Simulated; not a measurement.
# Zn2Br4, r2SCAN: a self-consistent calculation at fixed positions

Program: an electronic-structure code (development build), plane waves with its own PAW datasets. The cell is strained, with displaced atoms. It was generated, and needn't be a real material.

## Input

Lengths are in Å, energies in eV and positions fractional. Keys for the starting density, mixing and convergence are left out.

```yaml
crystal:
  lattice:
    - [5.773083, 3.391103, -0.035958]
    - [-1.951931, 3.438856, 0.075807]
    - [-0.075218, -2.19658, 5.96389]
  atoms:
    - { symbol: Zn, position: [0.993345, 0.018952, 0.023315] }
    - { symbol: Zn, position: [0.472975, 0.564397, 0.003883] }
    - { symbol: Br, position: [0.133102, 0.390739, 0.767099] }
    - { symbol: Br, position: [0.611334, 0.854592, 0.774571] }
    - { symbol: Br, position: [0.403647, 0.145011, 0.269374] }
    - { symbol: Br, position: [0.868098, 0.662044, 0.2405] }
kpoints:
  mp_grid: { grid: [3, 5, 3], shift: [0.5, 0.0, 0.5] }
magnetization:
  spin_polarized: false
scf:
  occupations: { method: fermi_dirac }
  lower_state_search: "off"
hamiltonian:
  pseudopotentials: { kind: paw }
  xc: r2scan
basis:
  ecutwfc: 500
```

## Result

- Free energy: -17828.1555 eV per cell, -2971.3593 eV per atom (its zero depends on the PAW datasets)
- Energy extrapolated to zero smearing: -17828.1555 eV per cell
- Valence electrons: 52
- k-points at the start of the run: 23
- Spin: not polarised

Electrons near each atom are the smooth valence density's integral over a sphere (radii in Å: Zn 1.40, Br 1.40). The spheres may overlap, only waves up to 11 Å⁻¹ are summed, and the values aren't ionic charges.

| Atom | Electrons |
|---|---|
| Zn 1 | 10.85 |
| Zn 2 | 11.09 |
| Br 3 | 6.10 |
| Br 4 | 6.13 |
| Br 5 | 6.09 |
| Br 6 | 6.11 |

Long-wave Fourier components of the smooth valence density, as its integral over the cell times exp(-iG·r), in electrons:

| h k l | d, Å | Re | Im |
|---|---|---|---|
| 1 0 0 | 6.568 | -1.31 | -0.97 |
| 0 0 1 | 5.992 | 22.2 | -1.85 |
| 1 0 -1 | 4.928 | -0.88 | 0.38 |
| 1 0 1 | 4.053 | 1.56 | -1.59 |
| 0 1 0 | 3.797 | 0.39 | 3.50 |
| 0 1 -1 | 3.709 | 0.62 | 5.48 |
| 1 1 -1 | 3.348 | 14.8 | -1.30 |
| 1 -1 0 | 3.346 | 16.8 | 6.32 |
| 2 0 0 | 3.284 | 18.0 | 3.48 |
| 1 1 0 | 3.232 | 4.29 | -1.30 |
| 2 0 -1 | 3.148 | 4.11 | 4.69 |
| 1 -1 1 | 3.124 | 3.78 | 4.96 |
| 0 0 2 | 2.996 | 5.38 | -1.01 |
| 1 0 -2 | 2.950 | -0.24 | 1.77 |

This state isn't known to be the ground state.
